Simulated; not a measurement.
# Mg4Sn4Sr3, r2SCAN: a self-consistent calculation at fixed positions

Program: an electronic-structure code (development build), plane waves with its own PAW datasets. The cell is a crystal's, with a point defect. It was generated, and needn't be a real material.

## Input

Lengths are in Å, energies in eV and positions fractional. Keys for the starting density, mixing and convergence are left out.

```yaml
crystal:
  lattice:
    - [8.337068, 0.005871, 0.048945]
    - [0.003531, 4.92893, -0.027325]
    - [0.052355, -0.048596, 8.90848]
  atoms:
    - { symbol: Mg, position: [0.640907, 0.255386, 0.100523] }
    - { symbol: Mg, position: [0.857613, 0.767934, 0.573493] }
    - { symbol: Mg, position: [0.140327, 0.342978, 0.437672] }
    - { symbol: Mg, position: [0.379218, 0.717576, 0.926516] }
    - { symbol: Sn, position: [0.288782, 0.275865, 0.118681] }
    - { symbol: Sn, position: [0.217605, 0.753581, 0.594438] }
    - { symbol: Sn, position: [0.784377, 0.26974, 0.386712] }
    - { symbol: Sn, position: [0.729692, 0.752714, 0.87261] }
    - { symbol: Sr, position: [0.527195, 0.256734, 0.666264] }
    - { symbol: Sr, position: [0.004764, 0.736668, 0.193852] }
    - { symbol: Sr, position: [0.462283, 0.721308, 0.306931] }
kpoints:
  mp_grid: { grid: [2, 4, 2], shift: [0.0, 0.5, 0.5] }
magnetization:
  spin_polarized: false
scf:
  occupations: { method: methfessel_paxton, width: 0.0378 }
  lower_state_search: "off"
hamiltonian:
  pseudopotentials: { kind: paw }
  xc: r2scan
basis:
  ecutwfc: 500
```

## Result

- Free energy: -42529.0638 eV per cell, -3866.2785 eV per atom (its zero depends on the PAW datasets)
- Energy extrapolated to zero smearing: -42529.0633 eV per cell
- Valence electrons: 126
- k-points at the start of the run: 8
- Spin: not polarised

Electrons near each atom are the smooth valence density's integral over a sphere (radii in Å: Mg 1.40, Sn 1.40, Sr 1.40). The spheres may overlap, only waves up to 11 Å⁻¹ are summed, and the values aren't ionic charges.

| Atom | Electrons |
|---|---|
| Mg 1 | 8.82 |
| Mg 2 | 8.81 |
| Mg 3 | 8.96 |
| Mg 4 | 8.80 |
| Sn 5 | 12.34 |
| Sn 6 | 12.33 |
| Sn 7 | 12.35 |
| Sn 8 | 12.23 |
| Sr 9 | 8.00 |
| Sr 10 | 7.99 |
| Sr 11 | 8.06 |

Long-wave Fourier components of the smooth valence density, as its integral over the cell times exp(-iG·r), in electrons:

| h k l | d, Å | Re | Im |
|---|---|---|---|
| 0 0 1 | 8.908 | -7.64 | -10.4 |
| 1 0 0 | 8.337 | -8.60 | 0.25 |
| 1 0 1 | 6.123 | -22.7 | -4.77 |
| 1 0 -1 | 6.051 | -14.2 | 6.20 |
| 0 1 0 | 4.929 | -10.7 | 8.16 |
| 0 0 2 | 4.454 | 11.0 | -6.90 |
| 0 1 -1 | 4.333 | 26.2 | -3.59 |
| 0 1 1 | 4.293 | -22.7 | 6.86 |
| 1 1 0 | 4.245 | 3.08 | 13.2 |
| 1 -1 0 | 4.240 | -2.88 | -1.90 |
| 2 0 0 | 4.168 | -24.9 | 2.94 |
| 1 0 2 | 3.948 | -12.3 | -5.92 |
| 1 0 -2 | 3.909 | 22.6 | -3.39 |
| 1 -1 1 | 3.852 | 17.4 | 4.48 |

This state isn't known to be the ground state.
